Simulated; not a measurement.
# RbSi, a composed functional: a self-consistent calculation at fixed positions

Program: an electronic-structure code (development build), plane waves with its own PAW datasets. The system is an isolated atom, molecule or cluster in a periodic box.

## Input

Lengths are in Å, energies in eV and positions fractional. Keys for the starting density, mixing and convergence are left out.

```yaml
crystal:
  lattice:
    - [12.993502, 0.0, 0.0]
    - [0.0, 12.993502, 0.0]
    - [0.0, 0.0, 12.993502]
  atoms:
    - { symbol: Rb, position: [0.5, 0.5, 0.376225935], spin: 1.0 }
    - { symbol: Si, position: [0.5, 0.5, 0.623774065], spin: 1.0 }
kpoints:
  mp_grid: { grid: [1, 1, 1], shift: [0, 0, 0] }
magnetization:
  spin_polarized: true
scf:
  occupations: { method: fermi_dirac }
hamiltonian:
  pseudopotentials: { kind: paw }
  xc: { exchange: pbe, correlation: pbe, exx: { coeff: 0.357 } }
basis:
  ecutwfc: 420
total_charge: 1
```

## Result

- Free energy: -3899.7711 eV per cell, -1949.8855 eV per atom (its zero depends on the PAW datasets)
- Energy extrapolated to zero smearing: -3899.7711 eV per cell
- Valence electrons: 12
- k-points at the start of the run: 1
- Spin: collinear
- Total spin moment of the cell: about 2.0 μB

Electrons near each atom are the smooth valence density's integral over a sphere (radii in Å: Rb 1.40, Si 1.40). The spheres may overlap, only waves up to 11 Å⁻¹ are summed, and the values aren't ionic charges. The spin moments are the program's own, from other spheres that don't overlap.

| Atom | Electrons | Spin moment, μB |
|---|---|---|
| Rb 1 | 7.43 | 0.04 |
| Si 2 | 2.58 | 1.16 |

Long-wave Fourier components of the smooth valence density, as its integral over the cell times exp(-iG·r), in electrons:

| h k l | d, Å | Re | Im |
|---|---|---|---|
| 0 0 1 | 12.993 | -8.21 | -2.99 |
| 0 1 0 | 12.993 | -11.5 | 0.00 |
| 1 0 0 | 12.993 | -11.5 | 0.00 |
| 0 1 1 | 9.188 | 7.84 | 2.97 |
| 0 1 -1 | 9.188 | 7.84 | -2.97 |
| 1 0 1 | 9.188 | 7.84 | 2.97 |
| 1 0 -1 | 9.188 | 7.84 | -2.97 |
| 1 1 0 | 9.188 | 11.0 | 0.00 |
| 1 -1 0 | 9.188 | 10.9 | 0.00 |
| 1 1 1 | 7.502 | -7.56 | -2.89 |
| 1 1 -1 | 7.502 | -7.56 | 2.89 |
| 1 -1 1 | 7.502 | -7.43 | -3.00 |
| 1 -1 -1 | 7.502 | -7.43 | 3.00 |
| 0 0 2 | 6.497 | 0.34 | 4.18 |

This state isn't known to be the ground state.
